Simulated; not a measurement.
# La2Fe4, PBE: a self-consistent calculation at fixed positions

Program: an electronic-structure code (development build), plane waves with its own PAW datasets. The cell is a known structure type with other elements put in, at an estimated volume. It was generated, and needn't be a real material.

## Input

Lengths are in Å, energies in eV and positions fractional. Keys for the starting density, mixing and convergence are left out.

```yaml
crystal:
  lattice:
    - [0.0, 3.912955, 3.912955]
    - [3.912955, 0.0, 3.912955]
    - [3.912955, 3.912955, 0.0]
  atoms:
    - { symbol: La, position: [0.0, 0.0, 0.0] }
    - { symbol: La, position: [0.25, 0.25, 0.25] }
    - { symbol: Fe, position: [0.625, 0.625, 0.625] }
    - { symbol: Fe, position: [0.125, 0.625, 0.625] }
    - { symbol: Fe, position: [0.625, 0.625, 0.125] }
    - { symbol: Fe, position: [0.625, 0.125, 0.625] }
kpoints:
  mp_grid: { grid: [4, 4, 4], shift: [0.0, 0.0, 0.0] }
magnetization:
  spin_polarized: false
scf:
  occupations: { method: fermi_dirac, width: 0.0505 }
  lower_state_search: "off"
hamiltonian:
  pseudopotentials: { kind: paw }
  xc: pbe
basis:
  ecutwfc: 420
```

## Result

- Free energy: -30418.9611 eV per cell, -5069.8269 eV per atom (its zero depends on the PAW datasets)
- Energy extrapolated to zero smearing: -30418.8806 eV per cell
- Valence electrons: 86
- k-points at the start of the run: 8
- Spin: not polarised

Electrons near each atom are the smooth valence density's integral over a sphere (radii in Å: La 1.40, Fe 1.40). The spheres may overlap, only waves up to 11 Å⁻¹ are summed, and the values aren't ionic charges.

| Atom | Electrons |
|---|---|
| La 1 | 8.30 |
| La 2 | 8.30 |
| Fe 3 | 15.39 |
| Fe 4 | 15.39 |
| Fe 5 | 15.39 |
| Fe 6 | 15.39 |

Long-wave Fourier components of the smooth valence density, as its integral over the cell times exp(-iG·r), in electrons:

| h k l | d, Å | Re | Im |
|---|---|---|---|
| 0 0 1 | 4.518 | -12.6 | 12.6 |
| 0 1 0 | 4.518 | -12.6 | 12.6 |
| 1 0 0 | 4.518 | -12.6 | 12.6 |
| 1 1 1 | 4.518 | -12.6 | -12.6 |
| 1 1 2 | 2.767 | 6.80 | 0.00 |
| 1 -1 0 | 2.767 | 6.80 | 0.00 |
| 0 1 -1 | 2.767 | 6.80 | 0.00 |
| 1 0 -1 | 2.767 | 6.80 | 0.00 |
| 1 2 1 | 2.767 | 6.80 | 0.00 |
| 2 1 1 | 2.767 | 6.80 | 0.00 |
| 0 1 2 | 2.360 | 16.1 | 16.1 |
| 0 2 1 | 2.360 | 16.1 | 16.1 |
| 1 0 2 | 2.360 | 16.1 | 16.1 |
| 1 2 2 | 2.360 | 16.1 | -16.1 |

This state isn't known to be the ground state.
